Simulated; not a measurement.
# O4CaGeLi2, PBE: a self-consistent calculation at fixed positions

Program: an electronic-structure code (development build), plane waves with its own PAW datasets. The cell matches entry 1529969 of the Crystallography Open Database, at 1.013 times its volume per atom.

## Input

Lengths are in Å, energies in eV and positions fractional. Keys for the starting density, mixing and convergence are left out.

```yaml
crystal:
  lattice:
    - [-2.581934, 2.581934, 3.312168]
    - [2.581934, -2.581934, 3.312168]
    - [2.581934, 2.581934, -3.312168]
  atoms:
    - { symbol: O, position: [0.348, 0.348, 0.398], spin: 0.125 }
    - { symbol: O, position: [0.652, 0.05, 0.0], spin: 0.125 }
    - { symbol: O, position: [0.95, 0.95, 0.602], spin: 0.125 }
    - { symbol: O, position: [0.05, 0.652, 0.0], spin: 0.125 }
    - { symbol: Ca, position: [0.5, 0.5, 0.0], spin: 0.125 }
    - { symbol: Ge, position: [0.0, 0.0, 0.0], spin: 0.125 }
    - { symbol: Li, position: [0.75, 0.25, 0.5], spin: 0.125 }
    - { symbol: Li, position: [0.25, 0.75, 0.5], spin: 0.125 }
kpoints:
  mp_grid: { grid: [5, 5, 5], shift: [0.0, 0.0, 0.0] }
magnetization:
  spin_polarized: true
scf:
  occupations: { method: fermi_dirac, width: 0.0496 }
hamiltonian:
  pseudopotentials: { kind: paw }
  xc: pbe
basis:
  ecutwfc: 420
total_charge: -1.0
```

## Result

- Free energy: -8787.7675 eV per cell, -1098.4709 eV per atom (its zero depends on the PAW datasets)
- Energy extrapolated to zero smearing: -8787.7558 eV per cell
- Valence electrons: 55
- k-points at the start of the run: 18
- Spin: collinear, with every site's spin moment under 0.01 μB

Electrons near each atom are the smooth valence density's integral over a sphere (radii in Å: O 0.95, Ca 1.40, Ge 1.40, Li 1.40). The spheres may overlap, only waves up to 11 Å⁻¹ are summed, and the values aren't ionic charges.

| Atom | Electrons |
|---|---|
| O 1 | 5.80 |
| O 2 | 5.80 |
| O 3 | 5.80 |
| O 4 | 5.80 |
| Ca 5 | 8.65 |
| Ge 6 | 15.27 |
| Li 7 | 3.79 |
| Li 8 | 3.79 |

Long-wave Fourier components of the smooth valence density, as its integral over the cell times exp(-iG·r), in electrons:

| h k l | d, Å | Re | Im |
|---|---|---|---|
| 0 1 0 | 4.073 | 7.91 | 0.00 |
| 0 1 -1 | 4.073 | 7.91 | 0.00 |
| 1 0 0 | 4.073 | 7.91 | 0.00 |
| 1 0 -1 | 4.073 | 7.91 | 0.00 |
| 0 0 1 | 3.651 | 14.8 | 0.00 |
| 1 -1 0 | 3.651 | 14.8 | 0.00 |
| 1 1 -1 | 3.312 | 6.42 | 0.00 |
| 1 -1 1 | 2.582 | 4.08 | 0.00 |
| 1 -1 -1 | 2.582 | 4.08 | 0.00 |
| 0 2 -1 | 2.453 | 16.1 | -13.4 |
| 1 1 0 | 2.453 | 16.1 | 13.4 |
| 1 1 -2 | 2.453 | 16.1 | 13.4 |
| 2 0 -1 | 2.453 | 16.1 | -13.4 |
| 0 1 1 | 2.181 | 1.71 | 6.26 |

This state isn't known to be the ground state.
